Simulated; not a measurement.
# InTlS2, a composed functional: a self-consistent calculation at fixed positions

Program: an electronic-structure code (development build), plane waves with its own PAW datasets. The cell is strained, with displaced atoms. It was generated, and needn't be a real material.

## Input

Lengths are in Å, energies in eV and positions fractional. Keys for the starting density, mixing and convergence are left out.

```yaml
crystal:
  lattice:
    - [0.029252, -1.972674, 3.414777]
    - [0.86197, -1.730772, -3.405614]
    - [7.473621, 0.043211, 0.095158]
  atoms:
    - { symbol: In, position: [0.491985, 0.98814, 0.491719] }
    - { symbol: Tl, position: [0.998539, 0.007154, 0.996483] }
    - { symbol: S, position: [0.79554, 0.567339, 0.686987] }
    - { symbol: S, position: [0.224135, 0.459049, 0.307022] }
kpoints:
  mp_grid: { grid: [5, 6, 3], shift: [0.0, 0.0, 0.5] }
magnetization:
  spin_polarized: false
scf:
  occupations: { method: methfessel_paxton, width: 0.0309 }
  lower_state_search: "off"
hamiltonian:
  pseudopotentials: { kind: paw }
  xc: { exchange: r2scan, correlation: pbesol }
basis:
  ecutwfc: 500
```

## Result

- Free energy: -18913.8624 eV per cell, -4728.4656 eV per atom (its zero depends on the PAW datasets)
- Energy extrapolated to zero smearing: -18913.8624 eV per cell
- Valence electrons: 38
- k-points at the start of the run: 46
- Spin: not polarised

Electrons near each atom are the smooth valence density's integral over a sphere (radii in Å: In 1.40, Tl 1.40, S 1.32). The spheres may overlap, only waves up to 11 Å⁻¹ are summed, and the values aren't ionic charges.

| Atom | Electrons |
|---|---|
| In 1 | 11.36 |
| Tl 2 | 11.17 |
| S 3 | 5.38 |
| S 4 | 5.41 |

Long-wave Fourier components of the smooth valence density, as the integral over the cell of the density times exp(-iG·r), in electrons:

| h k l | d, Å | Re | Im |
|---|---|---|---|
| 0 0 1 | 7.230 | -4.00 | -0.41 |
| 0 0 2 | 3.615 | 11.7 | 1.05 |
| 1 -1 0 | 3.415 | 0.29 | 0.64 |
| 1 0 0 | 3.305 | 0.94 | -0.43 |
| 0 1 1 | 3.257 | -0.19 | -1.19 |
| 1 -1 -1 | 3.233 | 9.59 | -0.38 |
| 0 1 0 | 3.212 | 9.70 | 0.73 |
| 1 0 1 | 3.194 | 9.38 | 1.29 |
| 1 -1 1 | 2.961 | 18.9 | 0.91 |
| 1 0 -1 | 2.848 | 17.8 | -0.43 |
| 0 1 2 | 2.775 | 17.5 | 1.04 |
| 0 1 -1 | 2.693 | 2.13 | -0.87 |
| 1 0 2 | 2.646 | 1.48 | -0.78 |
| 1 -1 -2 | 2.636 | 1.85 | 0.88 |

This state isn't known to be the ground state.
